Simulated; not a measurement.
# La2GeMgO6, r2SCAN: a self-consistent calculation at fixed positions

Program: an electronic-structure code (development build), plane waves with its own PAW datasets. The cell is strained, with displaced atoms. It was generated, and needn't be a real material.

## Input

Lengths are in Å, energies in eV and positions fractional. Keys for the starting density, mixing and convergence are left out.

```yaml
crystal:
  lattice:
    - [2.771613, 1.606083, 4.476467]
    - [-2.810349, 1.609342, 4.49933]
    - [-0.016546, -3.226545, 4.491881]
  atoms:
    - { symbol: La, position: [0.77307, 0.759517, 0.748402] }
    - { symbol: Ge, position: [0.528737, 0.508909, 0.497476] }
    - { symbol: Mg, position: [0.006305, 0.00996, 0.998314] }
    - { symbol: O, position: [0.698881, 0.269903, 0.766397] }
    - { symbol: O, position: [0.806698, 0.676746, 0.264538] }
    - { symbol: O, position: [0.258883, 0.808514, 0.67648] }
    - { symbol: O, position: [0.20953, 0.337829, 0.724929] }
    - { symbol: O, position: [0.734864, 0.215507, 0.319414] }
    - { symbol: O, position: [0.319693, 0.7184, 0.211648] }
    - { symbol: La, position: [0.223862, 0.282898, 0.230782] }
kpoints:
  mp_grid: { grid: [4, 4, 4], shift: [0.5, 0.0, 0.5] }
magnetization:
  spin_polarized: false
scf:
  occupations: { method: fermi_dirac }
  lower_state_search: "off"
hamiltonian:
  pseudopotentials: { kind: paw }
  xc: r2scan
basis:
  ecutwfc: 500
```

## Result

- Free energy: -22184.7997 eV per cell, -2218.4800 eV per atom (its zero depends on the PAW datasets)
- Energy extrapolated to zero smearing: -22184.7997 eV per cell
- Valence electrons: 82
- k-points at the start of the run: 32
- Spin: not polarised

Electrons near each atom are the smooth valence density's integral over a sphere (radii in Å: La 1.40, Ge 1.40, Mg 1.40, O 0.95). The spheres may overlap, only waves up to 11 Å⁻¹ are summed, and the values aren't ionic charges.

| Atom | Electrons |
|---|---|
| La 1 | 8.13 |
| Ge 2 | 14.92 |
| Mg 3 | 9.58 |
| O 4 | 5.84 |
| O 5 | 5.87 |
| O 6 | 5.76 |
| O 7 | 5.77 |
| O 8 | 5.78 |
| O 9 | 5.75 |
| La 10 | 8.16 |

Long-wave Fourier components of the smooth valence density, as its integral over the cell times exp(-iG·r), in electrons:

| h k l | d, Å | Re | Im |
|---|---|---|---|
| 0 1 0 | 4.561 | -7.97 | 0.16 |
| 0 0 1 | 4.552 | -6.58 | 0.00 |
| 1 0 0 | 4.536 | -2.43 | 1.70 |
| 1 1 1 | 4.489 | -6.83 | 1.79 |
| 0 1 1 | 3.940 | 16.2 | 1.51 |
| 1 1 0 | 3.924 | 16.6 | -1.69 |
| 1 0 1 | 3.917 | 16.1 | -2.80 |
| 0 1 -1 | 2.792 | 13.4 | -2.26 |
| 1 -1 0 | 2.791 | 12.8 | -0.13 |
| 1 0 -1 | 2.790 | 14.0 | -2.81 |
| 1 2 1 | 2.771 | 15.3 | -2.36 |
| 1 1 2 | 2.765 | 15.2 | -3.42 |
| 2 1 1 | 2.752 | 14.1 | -3.93 |
| 1 -1 -1 | 2.381 | -1.00 | 1.99 |

This state isn't known to be the ground state.
